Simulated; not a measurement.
# MgSnNi2, r2SCAN +U with spin-orbit coupling: a self-consistent calculation at fixed positions

Program: an electronic-structure code (development build), plane waves with its own PAW datasets. The cell is strained, with displaced atoms. It was generated, and needn't be a real material.

## Input

Lengths are in Å, energies in eV and positions fractional. Keys for the starting density, mixing and convergence are left out.

```yaml
crystal:
  lattice:
    - [0.058213, 3.036366, 3.053589]
    - [2.956931, 0.065178, 3.046623]
    - [3.029261, 3.10173, -0.007152]
  atoms:
    - { symbol: Mg, position: [0.454007, 0.521855, 0.51764] }
    - { symbol: Sn, position: [0.964834, 0.020431, 0.977283] }
    - { symbol: Ni, position: [0.32019, 0.179705, 0.24384], spin: 2, spin_axis: [0.55981, -0.50574, -0.65639] }
    - { symbol: Ni, position: [0.783684, 0.75407, 0.791133], spin: 2, spin_axis: [0.55981, -0.50574, -0.65639] }
kpoints:
  mp_grid: { grid: [5, 5, 5], shift: [0.5, 0.0, 0.5] }
magnetization:
  noncollinear: true
  spin_orbit: true
scf:
  occupations: { method: gaussian, width: 0.0317 }
hamiltonian:
  pseudopotentials: { kind: paw_fr }
  xc: r2scan
  hubbard:
    projectors: all-electron-ortho-atomic
    sites: [{ species: Ni, l: d, u_eff: 6.97 }]
basis:
  ecutwfc: 500
```

## Result

- Free energy: -19636.8622 eV per cell, -4909.2156 eV per atom (its zero depends on the PAW datasets)
- Energy extrapolated to zero smearing: -19636.8620 eV per cell
- Valence electrons: 60
- k-points at the start of the run: 125
- Spin: spinor wavefunctions
- Total spin moment of the cell: about (0.5, -0.5, -0.6) μB

Electrons near each atom are the smooth valence density's integral over a sphere (radii in Å: Mg 1.40, Sn 1.40, Ni 1.38). The spheres may overlap, only waves up to 11 Å⁻¹ are summed, and the values aren't ionic charges. The spin moments are the program's own, under a smooth weight round each atom that overlaps its neighbours', so an atom can show some of a neighbour's spin and they needn't add up to the total.

| Atom | Electrons | Spin moment (x, y, z), μB |
|---|---|---|
| Mg 1 | 9.45 | 0.00, 0.00, 0.00 |
| Sn 2 | 12.75 | 0.00, 0.00, 0.00 |
| Ni 3 | 17.89 | 0.51, -0.45, -0.59 |
| Ni 4 | 18.17 | 0.01, 0.00, -0.01 |

Eigenvalues of the Hubbard occupation matrices (spin and orbital together):

- Ni 3 3d: 0.07 0.96 0.97 0.97 0.97 0.97 0.98 0.98 0.98 0.99
- Ni 4 3d: 0.92 0.92 0.93 0.93 0.93 0.93 0.94 0.94 0.95 0.95

Long-wave Fourier components of the smooth valence density, as the integral over the cell of the density times exp(-iG·r), in electrons:

| h k l | d, Å | Re | Im |
|---|---|---|---|
| 0 0 1 | 3.540 | 5.99 | 1.87 |
| 1 1 1 | 3.529 | -6.25 | 3.45 |
| 1 0 0 | 3.438 | -1.46 | 1.07 |
| 0 1 0 | 3.427 | 8.13 | 1.46 |
| 1 1 0 | 3.054 | -11.9 | 5.16 |
| 1 0 1 | 3.034 | -10.3 | 16.0 |
| 0 1 1 | 2.962 | -10.2 | -4.07 |
| 1 1 2 | 2.167 | 30.8 | -5.16 |
| 2 1 1 | 2.152 | 29.6 | -7.25 |
| 0 1 -1 | 2.152 | 32.7 | 5.28 |
| 1 0 -1 | 2.131 | 32.0 | -1.81 |
| 1 2 1 | 2.121 | 30.8 | -0.45 |
| 1 -1 0 | 2.075 | 28.0 | -6.15 |
| 1 0 2 | 1.850 | -4.42 | 3.85 |

This state isn't known to be the ground state.
